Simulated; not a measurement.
# Mn3RhN, ωPBEh: a self-consistent calculation at fixed positions

Program: an electronic-structure code (development build), plane waves with its own PAW datasets. The cell is a known structure type with other elements put in, then strained and with its atoms displaced. It was generated, and needn't be a real material.

## Input

Lengths are in Å, energies in eV and positions fractional. Keys for the starting density, mixing and convergence are left out.

```yaml
crystal:
  lattice:
    - [3.904924, 0.015427, 0.027436]
    - [0.015427, 3.86641, 0.023396]
    - [0.027436, 0.023396, 3.874027]
  atoms:
    - { symbol: Mn, position: [0.988393, 0.504164, 0.486488] }
    - { symbol: Mn, position: [0.48992, 0.997916, 0.475622] }
    - { symbol: Mn, position: [0.460675, 0.450819, 0.008119] }
    - { symbol: Rh, position: [0.959793, 0.984051, 0.062871] }
    - { symbol: "N", position: [0.496533, 0.473347, 0.527365] }
kpoints:
  mp_grid: { grid: [3, 3, 3], shift: [0, 0, 0] }
magnetization:
  spin_polarized: false
scf:
  occupations: { method: fermi_dirac }
hamiltonian:
  pseudopotentials: { kind: paw }
  xc: wpbeh
basis:
  ecutwfc: 420
```

## Result

The hybrid ran on the mesh above. Its free energy and density were then corrected to a 5×5×5 mesh, by adding the change that a PBE run showed between the two meshes.

- Free energy: -18476.3293 eV per cell, -3695.2659 eV per atom (its zero depends on the PAW datasets)
- Valence electrons: 67
- k-points at the start of the run: 14
- Spin: not polarised

Electrons near each atom are the smooth valence density's integral over a sphere (radii in Å: Mn 1.40, Rh 1.40, N 1.02). The spheres may overlap, only waves up to 11 Å⁻¹ are summed, and the values aren't ionic charges.

| Atom | Electrons |
|---|---|
| Mn 1 | 15.05 |
| Mn 2 | 15.16 |
| Mn 3 | 15.07 |
| Rh 4 | 16.37 |
| N 5 | 5.20 |

Long-wave Fourier components of the smooth valence density, as its integral over the cell times exp(-iG·r), in electrons:

| h k l | d, Å | Re | Im |
|---|---|---|---|
| 1 0 0 | 3.905 | -2.94 | 0.32 |
| 0 0 1 | 3.873 | -3.66 | -7.72 |
| 0 1 0 | 3.866 | -2.34 | -2.52 |
| 1 0 1 | 2.769 | 3.07 | -3.28 |
| 1 1 0 | 2.758 | 1.00 | 8.03 |
| 0 1 1 | 2.753 | 3.12 | -6.48 |
| 1 -1 0 | 2.737 | 2.97 | -1.04 |
| 1 0 -1 | 2.731 | 1.40 | 2.91 |
| 0 1 -1 | 2.720 | 2.38 | 2.55 |
| 1 1 1 | 2.267 | 29.2 | 6.68 |
| 1 -1 1 | 2.236 | 29.7 | 1.20 |
| 1 -1 -1 | 2.234 | 28.9 | 3.16 |
| 1 1 -1 | 2.227 | 26.6 | 8.13 |
| 2 0 0 | 1.952 | 28.5 | 8.61 |

This state isn't known to be the ground state.
